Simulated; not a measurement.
# Ru4Zn12, a composed functional: a self-consistent calculation at fixed positions

Program: an electronic-structure code (development build), plane waves with its own PAW datasets. The cell is a slab in vacuum. It was generated, and needn't be a real material.

## Input

Lengths are in Å, energies in eV and positions fractional. Keys for the starting density, mixing and convergence are left out.

```yaml
crystal:
  lattice:
    - [8.492252, 0.0, 0.0]
    - [1.802185, 5.121302, 0.0]
    - [0.0, 0.0, 21.73141108]
  atoms:
    - { symbol: Ru, position: [0.785353, 0.529901, 0.45662053] }
    - { symbol: Ru, position: [0.740193, 0.008739, 0.58554986] }
    - { symbol: Ru, position: [0.223938, 0.240653, 0.46295775] }
    - { symbol: Ru, position: [0.235622, 0.799295, 0.60886111] }
    - { symbol: Zn, position: [0.980028, 0.641877, 0.39113889] }
    - { symbol: Zn, position: [0.974721, 0.171306, 0.53476414] }
    - { symbol: Zn, position: [0.98476, 0.10572, 0.41209504] }
    - { symbol: Zn, position: [0.988052, 0.652791, 0.53691027] }
    - { symbol: Zn, position: [0.521059, 0.876591, 0.40518151] }
    - { symbol: Zn, position: [0.528992, 0.390341, 0.52711299] }
    - { symbol: Zn, position: [0.484683, 0.396966, 0.41373892] }
    - { symbol: Zn, position: [0.481981, 0.870447, 0.52493753] }
    - { symbol: Zn, position: [0.759038, 0.989176, 0.46559294] }
    - { symbol: Zn, position: [0.736456, 0.476417, 0.57836211] }
    - { symbol: Zn, position: [0.260613, 0.741579, 0.47433512] }
    - { symbol: Zn, position: [0.244807, 0.267543, 0.59658922] }
kpoints:
  mp_grid: { grid: [3, 4, 1], shift: [0.5, 0.0, 0.0] }
magnetization:
  spin_polarized: false
scf:
  occupations: { method: fermi_dirac }
  lower_state_search: "off"
hamiltonian:
  pseudopotentials: { kind: paw }
  xc: { exchange: r2scan, correlation: pbe }
efield:
  axis: 3
  dipole_correction: true
basis:
  ecutwfc: 500
```

## Result

- Free energy: -63449.3135 eV per cell, -3965.5821 eV per atom (its zero depends on the PAW datasets)
- Energy extrapolated to zero smearing: -63449.1446 eV per cell
- Valence electrons: 208
- k-points at the start of the run: 7
- Spin: not polarised

Electrons near each atom are the smooth valence density's integral over a sphere (radii in Å: Ru 1.40, Zn 1.40). The spheres may overlap, only waves up to 11 Å⁻¹ are summed, and the values aren't ionic charges.

| Atom | Electrons |
|---|---|
| Ru 1 | 15.16 |
| Ru 2 | 14.98 |
| Ru 3 | 14.87 |
| Ru 4 | 14.70 |
| Zn 5 | 11.17 |
| Zn 6 | 11.40 |
| Zn 7 | 11.29 |
| Zn 8 | 11.31 |
| Zn 9 | 11.13 |
| Zn 10 | 11.44 |
| Zn 11 | 11.14 |
| Zn 12 | 11.30 |
| Zn 13 | 11.49 |
| Zn 14 | 11.44 |
| Zn 15 | 11.29 |
| Zn 16 | 11.03 |

Long-wave Fourier components of the smooth valence density, as the integral over the cell of the density times exp(-iG·r), in electrons:

| h k l | d, Å | Re | Im |
|---|---|---|---|
| 0 0 1 | 21.731 | -186 | 0.77 |
| 0 0 2 | 10.866 | 129 | -0.47 |
| 1 0 0 | 8.011 | 5.52 | 6.17 |
| 1 0 1 | 7.516 | 0.69 | -7.90 |
| 1 0 -1 | 7.516 | -9.17 | -6.28 |
| 0 0 3 | 7.244 | -58.9 | -1.11 |
| 1 0 2 | 6.448 | -4.72 | 9.54 |
| 1 0 -2 | 6.448 | 6.99 | 7.96 |
| 0 0 4 | 5.433 | -1.94 | 3.17 |
| 1 0 3 | 5.373 | 3.45 | -8.46 |
| 1 0 -3 | 5.373 | 0.76 | -8.97 |
| 1 1 0 | 5.162 | 0.04 | -5.05 |
| 0 1 0 | 5.121 | 2.30 | 3.16 |
| 1 1 1 | 5.022 | -0.17 | 12.9 |

This state isn't known to be the ground state.
